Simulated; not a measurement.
# Cu3NbS4, a composed functional +U: a self-consistent calculation at fixed positions

Program: an electronic-structure code (development build), plane waves with its own PAW datasets. The cell matches entry 2206580 of the Crystallography Open Database, at 0.987 times its volume per atom.

## Input

Lengths are in Å, energies in eV and positions fractional. Keys for the starting density, mixing and convergence are left out.

```yaml
crystal:
  lattice:
    - [5.47522851, 0.0, 0.0]
    - [0.0, 5.47522851, 0.0]
    - [0.0, 0.0, 5.47522851]
  atoms:
    - { symbol: Cu, position: [0.5, 0.0, 0.0] }
    - { symbol: Cu, position: [0.0, 0.5, 0.0] }
    - { symbol: Cu, position: [0.0, 0.0, 0.5] }
    - { symbol: Nb, position: [0.0, 0.0, 0.0] }
    - { symbol: S, position: [0.2426, 0.2426, 0.2426] }
    - { symbol: S, position: [0.2426, 0.7574, 0.7574] }
    - { symbol: S, position: [0.7574, 0.7574, 0.2426] }
    - { symbol: S, position: [0.7574, 0.2426, 0.7574] }
kpoints:
  mp_grid: { grid: [4, 4, 4], shift: [0.5, 0.5, 0.5] }
magnetization:
  spin_polarized: false
scf:
  occupations: { method: fermi_dirac }
  lower_state_search: "off"
hamiltonian:
  pseudopotentials: { kind: paw }
  xc:
    exchange: { pbe: { weight: 1.0, kappa: 1.091, mu: 0.1548 } }
    correlation: pbesol
  hubbard:
    projectors: all-electron-ortho-atomic
    sites:
      - { species: Cu, l: d, u_eff: 1.55 }
      - { species: Nb, l: d, u_eff: 3.35 }
basis:
  ecutwfc: 420
```

## Result

- Free energy: -27902.3785 eV per cell, -3487.7973 eV per atom (its zero depends on the PAW datasets)
- Energy extrapolated to zero smearing: -27902.3785 eV per cell
- Valence electrons: 94
- k-points at the start of the run: 4
- Spin: not polarised

Electrons near each atom are the smooth valence density's integral over a sphere (radii in Å: Cu 1.40, Nb 1.40, S 1.32). The spheres may overlap, only waves up to 11 Å⁻¹ are summed, and the values aren't ionic charges.

| Atom | Electrons |
|---|---|
| Cu 1 | 18.83 |
| Cu 2 | 18.83 |
| Cu 3 | 18.83 |
| Nb 4 | 11.82 |
| S 5 | 5.47 |
| S 6 | 5.47 |
| S 7 | 5.47 |
| S 8 | 5.47 |

Eigenvalues of the Hubbard occupation matrices (for one spin):

- Cu 1 3d: 0.95 0.96 0.98 0.98 0.99
- Cu 2 3d: 0.95 0.96 0.98 0.98 0.99
- Cu 3 3d: 0.95 0.96 0.98 0.98 0.99
- Nb 4 4d: 0.41 0.41 0.44 0.44 0.44

Long-wave Fourier components of the smooth valence density, as its integral over the cell times exp(-iG·r), in electrons:

| h k l | d, Å | Re | Im |
|---|---|---|---|
| 0 0 1 | 5.475 | 28.5 | 0.00 |
| 0 1 0 | 5.475 | 28.5 | 0.00 |
| 1 0 0 | 5.475 | 28.5 | 0.00 |
| 0 1 1 | 3.872 | -7.45 | 0.00 |
| 0 1 -1 | 3.872 | -7.45 | 0.00 |
| 1 0 1 | 3.872 | -7.45 | 0.00 |
| 1 0 -1 | 3.872 | -7.45 | 0.00 |
| 1 1 0 | 3.872 | -7.45 | 0.00 |
| 1 -1 0 | 3.872 | -7.45 | 0.00 |
| 1 1 1 | 3.161 | -37.5 | 11.3 |
| 1 1 -1 | 3.161 | -37.5 | -11.3 |
| 1 -1 1 | 3.161 | -37.5 | -11.3 |
| 1 -1 -1 | 3.161 | -37.5 | 11.3 |
| 0 0 2 | 2.738 | 39.2 | 0.00 |

This state isn't known to be the ground state.
